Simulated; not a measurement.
# Mg2B2, PBE: a self-consistent calculation at fixed positions

Program: an electronic-structure code (development build), plane waves with its own PAW datasets. The cell is a known structure type with other elements put in, then strained and with its atoms displaced. It was generated, and needn't be a real material.

## Input

Lengths are in Å, energies in eV and positions fractional. Keys for the starting density, mixing and convergence are left out.

```yaml
crystal:
  lattice:
    - [3.478913, 0.10375, 0.009535]
    - [-1.649606, 2.904856, 0.027513]
    - [0.015532, 0.060715, 5.827992]
  atoms:
    - { symbol: Mg, position: [0.379853, 0.745463, 0.964185] }
    - { symbol: Mg, position: [0.69438, 0.317617, 0.484627] }
    - { symbol: B, position: [0.271257, 0.610797, 0.312178] }
    - { symbol: B, position: [0.653133, 0.337046, 0.860588] }
kpoints:
  mp_grid: { grid: [6, 6, 3], shift: [0.5, 0.5, 0.0] }
magnetization:
  spin_polarized: false
scf:
  occupations: { method: fermi_dirac, width: 0.0787 }
  lower_state_search: "off"
hamiltonian:
  pseudopotentials: { kind: paw }
  xc: pbe
basis:
  ecutwfc: 420
```

## Result

- Free energy: -4151.6233 eV per cell, -1037.9058 eV per atom (its zero depends on the PAW datasets)
- Energy extrapolated to zero smearing: -4151.6058 eV per cell
- Valence electrons: 26
- k-points at the start of the run: 54
- Spin: not polarised

Electrons near each atom are the smooth valence density's integral over a sphere (radii in Å: Mg 1.40, B 1.15). The spheres may overlap, only waves up to 11 Å⁻¹ are summed, and the values aren't ionic charges.

| Atom | Electrons |
|---|---|
| Mg 1 | 9.74 |
| Mg 2 | 9.32 |
| B 3 | 2.51 |
| B 4 | 2.64 |

Long-wave Fourier components of the smooth valence density, as its integral over the cell times exp(-iG·r), in electrons:

| h k l | d, Å | Re | Im |
|---|---|---|---|
| 0 0 1 | 5.827 | 0.50 | 0.74 |
| 1 0 0 | 3.076 | -8.68 | 1.60 |
| 0 1 0 | 2.952 | -4.77 | 0.31 |
| 1 -1 0 | 2.919 | -10.9 | 0.24 |
| 0 0 2 | 2.913 | 12.0 | 6.56 |
| 1 0 1 | 2.737 | -3.03 | -11.1 |
| 1 0 -1 | 2.704 | -2.86 | -8.53 |
| 0 1 1 | 2.656 | 1.85 | 12.3 |
| 1 -1 -1 | 2.617 | 0.40 | 8.84 |
| 0 1 -1 | 2.611 | 3.31 | 11.1 |
| 1 -1 1 | 2.603 | 0.35 | 8.17 |
| 1 0 2 | 2.131 | -5.21 | -0.60 |
| 1 0 -2 | 2.100 | -6.39 | 4.62 |
| 0 1 2 | 2.096 | -3.61 | -1.16 |

This state isn't known to be the ground state.
